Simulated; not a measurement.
# Ni4Sb4Co, PBE: a self-consistent calculation at fixed positions

Program: an electronic-structure code (development build), plane waves with its own PAW datasets. The cell is a crystal's, with a point defect. It was generated, and needn't be a real material.

## Input

Lengths are in Å, energies in eV and positions fractional. Keys for the starting density, mixing and convergence are left out.

```yaml
crystal:
  lattice:
    - [4.05081, 0.019198, -5.32693]
    - [-2.040491, 3.533264, -0.024308]
    - [4.091837, -0.030351, 5.358377]
  atoms:
    - { symbol: Ni, position: [0.979987, 0.979014, 0.989083], spin: 2.0 }
    - { symbol: Ni, position: [0.501222, 0.026133, 0.508655], spin: 2.0 }
    - { symbol: Ni, position: [0.246684, 0.041567, 0.746884], spin: 2.0 }
    - { symbol: Ni, position: [0.775098, 0.020308, 0.236156], spin: 2.0 }
    - { symbol: Sb, position: [0.059327, 0.669827, 0.285259] }
    - { symbol: Sb, position: [0.550628, 0.612724, 0.790143] }
    - { symbol: Sb, position: [0.475816, 0.329584, 0.247181] }
    - { symbol: Sb, position: [0.963878, 0.316554, 0.729194] }
    - { symbol: Co, position: [0.259674, 0.526566, 0.510185], spin: 3.0 }
kpoints:
  mp_grid: { grid: [3, 5, 3], shift: [0.5, 0.5, 0.0] }
magnetization:
  spin_polarized: true
scf:
  occupations: { method: fermi_dirac, width: 0.1296 }
hamiltonian:
  pseudopotentials: { kind: paw }
  xc: pbe
basis:
  ecutwfc: 420
```

## Result

- Free energy: -54421.2548 eV per cell, -6046.8061 eV per atom (its zero depends on the PAW datasets)
- Energy extrapolated to zero smearing: -54421.0666 eV per cell
- Valence electrons: 149
- k-points at the start of the run: 23
- Spin: collinear, with every site's spin moment under 0.01 μB

Electrons near each atom are the smooth valence density's integral over a sphere (radii in Å: Ni 1.38, Sb 1.40, Co 1.39). The spheres may overlap, only waves up to 11 Å⁻¹ are summed, and the values aren't ionic charges.

| Atom | Electrons |
|---|---|
| Ni 1 | 17.79 |
| Ni 2 | 18.08 |
| Ni 3 | 17.86 |
| Ni 4 | 17.59 |
| Sb 5 | 13.50 |
| Sb 6 | 13.49 |
| Sb 7 | 13.13 |
| Sb 8 | 13.16 |
| Co 9 | 17.77 |

Long-wave Fourier components of the smooth valence density, as its integral over the cell times exp(-iG·r), in electrons:

| h k l | d, Å | Re | Im |
|---|---|---|---|
| 0 0 1 | 5.887 | -15.5 | 2.93 |
| 1 0 0 | 5.877 | 1.45 | -13.3 |
| 1 0 -1 | 5.342 | 5.88 | 21.0 |
| 0 1 -1 | 3.827 | 10.0 | 4.10 |
| 1 -1 0 | 3.796 | 4.98 | 9.42 |
| 1 -1 1 | 3.531 | 37.4 | -0.41 |
| 0 1 0 | 3.530 | 22.8 | -6.44 |
| 1 0 1 | 3.523 | 43.6 | 17.6 |
| 1 0 -2 | 3.181 | -3.57 | -11.4 |
| 2 0 -1 | 3.176 | 8.49 | 1.90 |
| 0 1 -2 | 2.961 | 14.2 | 15.2 |
| 1 1 -1 | 2.958 | -31.8 | -6.44 |
| 0 0 2 | 2.944 | -20.1 | 1.25 |
| 2 0 0 | 2.938 | 17.3 | 3.75 |

This state isn't known to be the ground state.
